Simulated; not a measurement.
# N4H8MnCl2, r2SCAN: a self-consistent calculation at fixed positions

Program: an electronic-structure code (development build), plane waves with its own PAW datasets. The cell matches entry 8104211 of the Crystallography Open Database, at 1.047 times its volume per atom.

## Input

Lengths are in Å, energies in eV and positions fractional. Keys for the starting density, mixing and convergence are left out.

```yaml
crystal:
  lattice:
    - [4.610541, 4.067228, 0.0]
    - [4.610541, -4.067228, 0.0]
    - [1.164263, 0.0, -4.198202]
  atoms:
    - { symbol: "N", position: [0.2477, 0.8489, 0.6113] }
    - { symbol: "N", position: [0.1511, 0.7523, 0.3887] }
    - { symbol: "N", position: [0.7523, 0.1511, 0.3887] }
    - { symbol: "N", position: [0.8489, 0.2477, 0.6113] }
    - { symbol: H, position: [0.33, 0.988, 0.48] }
    - { symbol: H, position: [0.012, 0.67, 0.52] }
    - { symbol: H, position: [0.67, 0.012, 0.52] }
    - { symbol: H, position: [0.988, 0.33, 0.48] }
    - { symbol: Mn, position: [0.0, 0.0, 0.0] }
    - { symbol: Cl, position: [0.283, 0.283, 0.0] }
    - { symbol: Cl, position: [0.717, 0.717, 0.0] }
    - { symbol: H, position: [0.367, 0.729, 0.703] }
    - { symbol: H, position: [0.271, 0.633, 0.297] }
    - { symbol: H, position: [0.633, 0.271, 0.297] }
    - { symbol: H, position: [0.729, 0.367, 0.703] }
kpoints:
  mp_grid: { grid: [3, 3, 4], shift: [0.5, 0.5, 0.5] }
magnetization:
  spin_polarized: false
scf:
  occupations: { method: fermi_dirac }
  lower_state_search: "off"
hamiltonian:
  pseudopotentials: { kind: paw }
  xc: r2scan
basis:
  ecutwfc: 500
```

## Result

- Free energy: -7741.4101 eV per cell, -516.0940 eV per atom (its zero depends on the PAW datasets)
- Energy extrapolated to zero smearing: -7741.2800 eV per cell
- Valence electrons: 57
- k-points at the start of the run: 12
- Spin: not polarised

Electrons near each atom are the smooth valence density's integral over a sphere (radii in Å: N 1.02, H 0.66, Mn 1.40, Cl 1.28). The spheres may overlap, only waves up to 11 Å⁻¹ are summed, and the values aren't ionic charges.

| Atom | Electrons |
|---|---|
| N 1 | 5.36 |
| N 2 | 5.36 |
| N 3 | 5.36 |
| N 4 | 5.36 |
| H 5 | 0.89 |
| H 6 | 0.89 |
| H 7 | 0.89 |
| H 8 | 0.89 |
| Mn 9 | 14.03 |
| Cl 10 | 6.19 |
| Cl 11 | 6.19 |
| H 12 | 0.90 |
| H 13 | 0.90 |
| H 14 | 0.90 |
| H 15 | 0.90 |

Long-wave Fourier components of the smooth valence density, as its integral over the cell times exp(-iG·r), in electrons:

| h k l | d, Å | Re | Im |
|---|---|---|---|
| 0 1 0 | 6.000 | 15.9 | 0.00 |
| 1 0 0 | 6.000 | 15.9 | 0.00 |
| 1 1 0 | 4.443 | 17.7 | 0.00 |
| 0 0 1 | 4.198 | 6.29 | 0.00 |
| 1 -1 0 | 4.067 | 5.52 | 0.00 |
| 0 1 1 | 3.775 | 6.41 | 0.00 |
| 1 0 1 | 3.775 | 6.41 | 0.00 |
| 1 1 1 | 3.564 | 1.06 | 0.00 |
| 0 1 -1 | 3.181 | 5.15 | 0.00 |
| 1 0 -1 | 3.181 | 5.15 | 0.00 |
| 0 2 0 | 3.000 | -5.68 | 0.00 |
| 2 0 0 | 3.000 | -5.68 | 0.00 |
| 1 -1 1 | 2.921 | 26.4 | 0.00 |
| 1 -1 -1 | 2.921 | 26.4 | 0.00 |

This state isn't known to be the ground state.
